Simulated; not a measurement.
# Mo2I4, r2SCAN: a self-consistent calculation at fixed positions

Program: an electronic-structure code (development build), plane waves with its own PAW datasets. The cell is a known structure type with other elements put in, at an estimated volume. It was generated, and needn't be a real material.

## Input

Lengths are in Å, energies in eV and positions fractional. Keys for the starting density, mixing and convergence are left out.

```yaml
crystal:
  lattice:
    - [2.27422477, 3.5592646, 0.0]
    - [2.27422477, -3.5592646, 0.0]
    - [0.0, 0.0, -13.39763041]
  atoms:
    - { symbol: Mo, position: [0.6586, 0.3414, 0.0039] }
    - { symbol: Mo, position: [0.3414, 0.6586, 0.5039] }
    - { symbol: I, position: [0.9106, 0.0894, 0.1368] }
    - { symbol: I, position: [0.0894, 0.9106, 0.6368] }
    - { symbol: I, position: [0.4069, 0.5931, 0.8711] }
    - { symbol: I, position: [0.5931, 0.4069, 0.3711] }
kpoints:
  mp_grid: { grid: [5, 5, 2], shift: [0.0, 0.0, 0.5] }
magnetization:
  spin_polarized: false
scf:
  occupations: { method: fermi_dirac }
  lower_state_search: "off"
hamiltonian:
  pseudopotentials: { kind: paw }
  xc: r2scan
basis:
  ecutwfc: 500
```

## Result

- Free energy: -40041.5344 eV per cell, -6673.5891 eV per atom (its zero depends on the PAW datasets)
- Energy extrapolated to zero smearing: -40041.3288 eV per cell
- Valence electrons: 96
- k-points at the start of the run: 9
- Spin: not polarised

Electrons near each atom are the smooth valence density's integral over a sphere (radii in Å: Mo 1.40, I 1.40). The spheres may overlap, only waves up to 11 Å⁻¹ are summed, and the values aren't ionic charges.

| Atom | Electrons |
|---|---|
| Mo 1 | 12.43 |
| Mo 2 | 12.43 |
| I 3 | 15.14 |
| I 4 | 15.14 |
| I 5 | 15.14 |
| I 6 | 15.14 |

Long-wave Fourier components of the smooth valence density, as the integral over the cell of the density times exp(-iG·r), in electrons:

| h k l | d, Å | Re | Im |
|---|---|---|---|
| 0 0 2 | 6.699 | 18.4 | -0.90 |
| 0 1 0 | 3.833 | -9.98 | 0.00 |
| 1 0 0 | 3.833 | -9.98 | 0.00 |
| 0 1 1 | 3.685 | -19.3 | -14.7 |
| 0 1 -1 | 3.685 | 19.3 | -14.7 |
| 1 0 1 | 3.685 | 19.3 | 14.7 |
| 1 0 -1 | 3.685 | -19.3 | 14.7 |
| 1 -1 0 | 3.559 | 11.6 | 0.00 |
| 1 -1 1 | 3.440 | -0.01 | 11.6 |
| 1 -1 -1 | 3.440 | 0.01 | 11.6 |
| 0 0 4 | 3.349 | -26.2 | 2.63 |
| 0 1 2 | 3.327 | -11.0 | -36.2 |
| 0 1 -2 | 3.327 | -11.0 | 36.2 |
| 1 0 2 | 3.327 | -11.0 | -36.2 |

This state isn't known to be the ground state.
